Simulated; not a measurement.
# Zn5O6H2, LDA: a self-consistent calculation at fixed positions

Program: an electronic-structure code (development build), plane waves with its own PAW datasets. The cell is a slab in vacuum. It was generated, and needn't be a real material.

## Input

Lengths are in Å, energies in eV and positions fractional. Keys for the starting density, mixing and convergence are left out.

```yaml
crystal:
  lattice:
    - [14.890558, 0.0, 0.0]
    - [0.101351, -2.98518, 0.0]
    - [0.0, 0.0, 18.85948692]
  atoms:
    - { symbol: Zn, position: [0.165329, 0.257864, 0.45246625] }
    - { symbol: Zn, position: [0.836388, 0.267437, 0.54276397] }
    - { symbol: O, position: [0.921101, 0.221785, 0.45099502] }
    - { symbol: O, position: [0.085496, 0.233719, 0.53920941] }
    - { symbol: O, position: [0.405403, 0.243617, 0.45070155] }
    - { symbol: O, position: [0.599144, 0.286884, 0.54929845] }
    - { symbol: Zn, position: [0.003711, 0.742125, 0.49866208] }
    - { symbol: O, position: [0.752678, 0.805976, 0.49304489] }
    - { symbol: O, position: [0.250106, 0.79154, 0.49462401] }
    - { symbol: H, position: [0.475702, 0.239024, 0.45372619] }
    - { symbol: H, position: [0.530585, 0.216025, 0.54281539] }
    - { symbol: Zn, position: [0.321683, 0.261732, 0.54654882] }
    - { symbol: Zn, position: [0.67126, 0.27486, 0.45611192] }
kpoints:
  mp_grid: { grid: [2, 6, 1], shift: [0.0, 0.5, 0.0] }
magnetization:
  spin_polarized: false
scf:
  occupations: { method: fermi_dirac }
  lower_state_search: "off"
hamiltonian:
  pseudopotentials: { kind: paw }
  xc: lda
efield:
  axis: 3
  dipole_correction: true
basis:
  ecutwfc: 420
```

## Result

- Free energy: -19580.8523 eV per cell, -1506.2194 eV per atom (its zero depends on the PAW datasets)
- Energy extrapolated to zero smearing: -19580.7354 eV per cell
- Valence electrons: 98
- k-points at the start of the run: 6
- Spin: not polarised

Electrons near each atom are the smooth valence density's integral over a sphere (radii in Å: Zn 1.40, O 0.95, H 0.66). The spheres may overlap, only waves up to 11 Å⁻¹ are summed, and the values aren't ionic charges.

| Atom | Electrons |
|---|---|
| Zn 1 | 11.22 |
| Zn 2 | 11.04 |
| O 3 | 5.40 |
| O 4 | 5.47 |
| O 5 | 5.53 |
| O 6 | 5.55 |
| Zn 7 | 11.36 |
| O 8 | 5.54 |
| O 9 | 5.54 |
| H 10 | 0.87 |
| H 11 | 0.84 |
| Zn 12 | 11.07 |
| Zn 13 | 11.27 |

Long-wave Fourier components of the smooth valence density, as its integral over the cell times exp(-iG·r), in electrons:

| h k l | d, Å | Re | Im |
|---|---|---|---|
| 0 0 1 | 18.860 | -94.0 | -1.09 |
| 1 0 0 | 14.882 | 11.9 | -0.60 |
| 1 0 1 | 11.683 | -12.1 | 0.01 |
| 1 0 -1 | 11.683 | -11.5 | 1.01 |
| 0 0 2 | 9.430 | 82.7 | 2.01 |
| 1 0 2 | 7.965 | 12.2 | 0.60 |
| 1 0 -2 | 7.965 | 11.1 | -1.11 |
| 2 0 0 | 7.441 | -12.4 | -1.16 |
| 2 0 1 | 6.922 | 8.13 | 1.01 |
| 2 0 -1 | 6.922 | 15.6 | 1.33 |
| 0 0 3 | 6.287 | -66.1 | -2.61 |
| 2 0 2 | 5.841 | -3.28 | -0.96 |
| 2 0 -2 | 5.841 | -17.4 | -1.44 |
| 1 0 3 | 5.791 | -12.1 | -1.06 |

This state isn't known to be the ground state.
